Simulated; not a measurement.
# F4S2Ho3, r2SCAN: a self-consistent calculation at fixed positions

Program: an electronic-structure code (development build), plane waves with its own PAW datasets. The cell is a known structure type with other elements put in, then strained and with its atoms displaced. It was generated, and needn't be a real material.

## Input

Lengths are in Å, energies in eV and positions fractional. Keys for the starting density, mixing and convergence are left out.

```yaml
crystal:
  lattice:
    - [0.017188, 3.985338, 0.050001]
    - [4.039053, 0.017188, 0.031987]
    - [1.949769, 1.878787, -9.232777]
  atoms:
    - { symbol: F, position: [0.918411, 0.424708, 0.157808] }
    - { symbol: F, position: [0.412945, 0.94075, 0.156066] }
    - { symbol: F, position: [0.072658, 0.578894, 0.843026] }
    - { symbol: F, position: [0.576522, 0.101405, 0.843916] }
    - { symbol: S, position: [0.208059, 0.19487, 0.61163] }
    - { symbol: S, position: [0.798708, 0.82232, 0.384258] }
    - { symbol: Ho, position: [0.001009, 0.998649, 0.99394] }
    - { symbol: Ho, position: [0.339448, 0.340661, 0.317815] }
    - { symbol: Ho, position: [0.668764, 0.677869, 0.682331] }
kpoints:
  mp_grid: { grid: [5, 5, 2], shift: [0.0, 0.0, 0.5] }
magnetization:
  spin_polarized: false
scf:
  occupations: { method: fermi_dirac, width: 0.0109 }
hamiltonian:
  pseudopotentials: { kind: paw }
  xc: r2scan
basis:
  ecutwfc: 500
```

## Result

- Free energy: -39052.9117 eV per cell, -4339.2124 eV per atom (its zero depends on the PAW datasets)
- Energy extrapolated to zero smearing: -39052.8790 eV per cell
- Valence electrons: 103
- k-points at the start of the run: 25
- Spin: not polarised

Electrons near each atom are the smooth valence density's integral over a sphere (radii in Å: F 0.96, S 1.32, Ho 1.40). The spheres may overlap, only waves up to 11 Å⁻¹ are summed, and the values aren't ionic charges.

| Atom | Electrons |
|---|---|
| F 1 | 6.74 |
| F 2 | 6.74 |
| F 3 | 6.75 |
| F 4 | 6.75 |
| S 5 | 5.43 |
| S 6 | 5.42 |
| Ho 7 | 18.73 |
| Ho 8 | 18.76 |
| Ho 9 | 18.76 |

Long-wave Fourier components of the smooth valence density, as its integral over the cell times exp(-iG·r), in electrons:

| h k l | d, Å | Re | Im |
|---|---|---|---|
| 0 0 1 | 9.271 | 9.96 | 0.61 |
| 0 0 2 | 4.635 | -14.1 | 1.33 |
| 0 1 0 | 3.959 | 3.32 | -0.45 |
| 0 1 1 | 3.933 | -0.33 | 0.41 |
| 1 0 0 | 3.916 | 2.12 | 0.23 |
| 1 0 1 | 3.875 | 0.82 | 0.85 |
| 0 1 -1 | 3.406 | 37.7 | -1.85 |
| 1 0 -1 | 3.389 | 38.3 | -1.20 |
| 0 1 2 | 3.356 | 37.7 | -0.46 |
| 1 0 2 | 3.310 | 36.4 | 0.20 |
| 0 0 3 | 3.090 | 21.2 | 1.73 |
| 1 1 1 | 2.848 | 22.4 | -1.03 |
| 1 -1 0 | 2.825 | 22.5 | -1.43 |
| 0 1 -2 | 2.754 | 8.77 | 0.29 |

This state isn't known to be the ground state.
